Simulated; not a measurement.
# Hf4Au2, LDA: a self-consistent calculation at fixed positions

Program: an electronic-structure code (development build), plane waves with its own PAW datasets. The cell is strained, with displaced atoms. It was generated, and needn't be a real material.

## Input

Lengths are in Å, energies in eV and positions fractional. Keys for the starting density, mixing and convergence are left out.

```yaml
crystal:
  lattice:
    - [-1.652326, 1.704058, 5.930166]
    - [3.32034, -0.017561, 0.009256]
    - [-0.035122, 6.513072, 0.074619]
  atoms:
    - { symbol: Hf, position: [0.680101, 0.325893, 0.336173] }
    - { symbol: Hf, position: [0.702997, 0.31989, 0.838794] }
    - { symbol: Hf, position: [0.311385, 0.653731, 0.169911] }
    - { symbol: Hf, position: [0.327836, 0.640784, 0.660024] }
    - { symbol: Au, position: [0.000227, 0.019238, 0.034809] }
    - { symbol: Au, position: [0.979552, 0.020586, 0.522017] }
kpoints:
  mp_grid: { grid: [3, 6, 3], shift: [0.0, 0.0, 0.5] }
magnetization:
  spin_polarized: false
scf:
  occupations: { method: fermi_dirac, width: 0.0792 }
  lower_state_search: "off"
hamiltonian:
  pseudopotentials: { kind: paw }
  xc: lda
basis:
  ecutwfc: 420
```

## Result

- Free energy: -87639.2013 eV per cell, -14606.5335 eV per atom (its zero depends on the PAW datasets)
- Energy extrapolated to zero smearing: -87639.1718 eV per cell
- Valence electrons: 142
- k-points at the start of the run: 28
- Spin: not polarised

Electrons near each atom are the smooth valence density's integral over a sphere (radii in Å: Hf 1.40, Au 1.40). The spheres may overlap, only waves up to 11 Å⁻¹ are summed, and the values aren't ionic charges.

| Atom | Electrons |
|---|---|
| Hf 1 | 23.96 |
| Hf 2 | 23.92 |
| Hf 3 | 23.90 |
| Hf 4 | 23.88 |
| Au 5 | 17.99 |
| Au 6 | 17.98 |

Long-wave Fourier components of the smooth valence density, as its integral over the cell times exp(-iG·r), in electrons:

| h k l | d, Å | Re | Im |
|---|---|---|---|
| 0 0 1 | 6.242 | -1.17 | -2.28 |
| 1 0 0 | 5.915 | -3.04 | 3.33 |
| 1 0 1 | 5.078 | 0.36 | -0.73 |
| 1 0 -1 | 3.787 | 4.89 | -0.39 |
| 0 1 0 | 3.201 | -13.1 | -6.72 |
| 1 -1 0 | 3.192 | -17.0 | 9.99 |
| 1 0 2 | 3.158 | -21.8 | -4.70 |
| 0 0 2 | 3.121 | -10.6 | -7.90 |
| 2 0 1 | 3.028 | -7.79 | -4.13 |
| 2 0 0 | 2.958 | -24.2 | 6.36 |
| 1 -1 1 | 2.950 | -5.02 | -2.32 |
| 0 1 1 | 2.928 | 2.32 | -1.49 |
| 0 1 -1 | 2.775 | 0.01 | 0.39 |
| 1 -1 -1 | 2.745 | 0.56 | -1.96 |

This state isn't known to be the ground state.
